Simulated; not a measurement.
# MnO2, a composed functional: a self-consistent calculation at fixed positions

Program: an electronic-structure code (development build), plane waves with its own PAW datasets. The system is an isolated atom, molecule or cluster in a periodic box.

## Input

Lengths are in Å, energies in eV and positions fractional. Keys for the starting density, mixing and convergence are left out.

```yaml
crystal:
  lattice:
    - [14.776637, 0.0, 0.0]
    - [0.0, 12.419358, 0.0]
    - [0.0, 0.0, 11.653066]
  atoms:
    - { symbol: Mn, position: [0.501032732, 0.504433633, 0.500280455], spin: 4.5 }
    - { symbol: O, position: [0.383753373, 0.45659237, 0.486617352] }
    - { symbol: O, position: [0.616246627, 0.54340763, 0.513382648] }
kpoints:
  mp_grid: { grid: [1, 1, 1], shift: [0.0, 0.0, 0.0] }
magnetization:
  spin_polarized: true
scf:
  occupations: { method: gaussian, width: 0.0103 }
hamiltonian:
  pseudopotentials: { kind: paw }
  xc: { exchange: r2scan, correlation: pbesol }
basis:
  ecutwfc: 500
```

## Result

- Free energy: -5041.8876 eV per cell, -1680.6292 eV per atom (its zero depends on the PAW datasets)
- Energy extrapolated to zero smearing: -5041.8876 eV per cell
- Valence electrons: 27
- k-points at the start of the run: 1
- Spin: collinear
- Total spin moment of the cell: about 3.0 μB

Electrons near each atom are the smooth valence density's integral over a sphere (radii in Å: Mn 1.40, O 0.95). The spheres may overlap, only waves up to 11 Å⁻¹ are summed, and the values aren't ionic charges. The spin moments are the program's own, from other spheres that don't overlap.

| Atom | Electrons | Spin moment, μB |
|---|---|---|
| Mn 1 | 14.64 | 3.22 |
| O 2 | 5.43 | -0.68 |
| O 3 | 5.47 | -0.55 |

Long-wave Fourier components of the smooth valence density, as its integral over the cell times exp(-iG·r), in electrons:

| h k l | d, Å | Re | Im |
|---|---|---|---|
| 1 0 0 | 14.777 | -23.3 | 0.10 |
| 0 1 0 | 12.419 | -25.9 | 0.39 |
| 0 0 1 | 11.653 | -26.3 | 0.02 |
| 1 1 0 | 9.507 | 20.2 | -0.49 |
| 1 -1 0 | 9.507 | 24.7 | 0.27 |
| 1 0 1 | 9.150 | 22.0 | -0.11 |
| 1 0 -1 | 9.150 | 23.4 | -0.06 |
| 0 1 1 | 8.498 | 25.0 | -0.40 |
| 0 1 -1 | 8.498 | 25.5 | -0.35 |
| 2 0 0 | 7.388 | 14.6 | -0.19 |
| 1 1 1 | 7.367 | -18.9 | 0.49 |
| 1 1 -1 | 7.367 | -20.6 | 0.43 |
| 1 -1 1 | 7.367 | -23.6 | -0.25 |
| 1 -1 -1 | 7.367 | -24.5 | -0.30 |

This state isn't known to be the ground state.
